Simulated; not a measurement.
# Cu8Y4, a composed functional: a self-consistent calculation at fixed positions

Program: an electronic-structure code (development build), plane waves with its own PAW datasets. The cell is disordered. It was generated, and needn't be a real material.

## Input

Lengths are in Å, energies in eV and positions fractional. Keys for the starting density, mixing and convergence are left out.

```yaml
crystal:
  lattice:
    - [6.560014, -0.555394, -0.410288]
    - [0.993878, 5.851991, 0.040579]
    - [-0.161271, 1.146847, 6.294744]
  atoms:
    - { symbol: Cu, position: [0.052445, 0.887015, 0.083772] }
    - { symbol: Cu, position: [0.733409, 0.091594, 0.85928] }
    - { symbol: Cu, position: [0.336524, 0.948058, 0.601584] }
    - { symbol: Cu, position: [0.668989, 0.891749, 0.473176] }
    - { symbol: Cu, position: [0.097983, 0.233114, 0.813999] }
    - { symbol: Cu, position: [0.389071, 0.681656, 0.060851] }
    - { symbol: Cu, position: [0.904813, 0.145717, 0.298227] }
    - { symbol: Cu, position: [0.997376, 0.874255, 0.701752] }
    - { symbol: "Y", position: [0.977212, 0.554227, 0.431752] }
    - { symbol: "Y", position: [0.442503, 0.445597, 0.619932] }
    - { symbol: "Y", position: [0.374009, 0.200846, 0.187848] }
    - { symbol: "Y", position: [0.785878, 0.556159, 0.958463] }
kpoints:
  mp_grid: { grid: [3, 3, 3], shift: [0.0, 0.5, 0.0] }
magnetization:
  spin_polarized: false
scf:
  occupations: { method: methfessel_paxton, width: 0.0733 }
  lower_state_search: "off"
hamiltonian:
  pseudopotentials: { kind: paw }
  xc: { exchange: b88, correlation: lda }
basis:
  ecutwfc: 420
```

## Result

- Free energy: -68950.5059 eV per cell, -5745.8755 eV per atom (its zero depends on the PAW datasets)
- Energy extrapolated to zero smearing: -68950.5057 eV per cell
- Valence electrons: 196
- k-points at the start of the run: 14
- Spin: not polarised

Electrons near each atom are the smooth valence density's integral over a sphere (radii in Å: Cu 1.40, Y 1.40). The spheres may overlap, only waves up to 11 Å⁻¹ are summed, and the values aren't ionic charges.

| Atom | Electrons |
|---|---|
| Cu 1 | 18.69 |
| Cu 2 | 18.48 |
| Cu 3 | 18.45 |
| Cu 4 | 18.56 |
| Cu 5 | 18.58 |
| Cu 6 | 18.37 |
| Cu 7 | 18.48 |
| Cu 8 | 18.68 |
| Y 9 | 8.95 |
| Y 10 | 8.93 |
| Y 11 | 8.79 |
| Y 12 | 8.93 |

Long-wave Fourier components of the smooth valence density, as its integral over the cell times exp(-iG·r), in electrons:

| h k l | d, Å | Re | Im |
|---|---|---|---|
| 1 0 0 | 6.527 | 26.7 | 1.37 |
| 0 0 1 | 6.253 | 5.07 | 18.6 |
| 0 1 0 | 5.809 | 54.1 | 10.4 |
| 1 0 -1 | 4.809 | 5.54 | -12.0 |
| 0 1 1 | 4.725 | -8.97 | 7.87 |
| 1 1 0 | 4.581 | 26.0 | -0.45 |
| 1 0 1 | 4.269 | 14.2 | -3.24 |
| 1 -1 0 | 4.132 | 12.4 | 20.8 |
| 0 1 -1 | 3.903 | -16.2 | -15.1 |
| 1 -1 -1 | 3.837 | -1.03 | -5.73 |
| 1 1 1 | 3.817 | 32.5 | -8.72 |
| 1 1 -1 | 3.584 | 35.0 | 6.39 |
| 2 0 0 | 3.264 | 15.1 | 16.9 |
| 1 -1 1 | 3.156 | 13.9 | 6.23 |

This state isn't known to be the ground state.
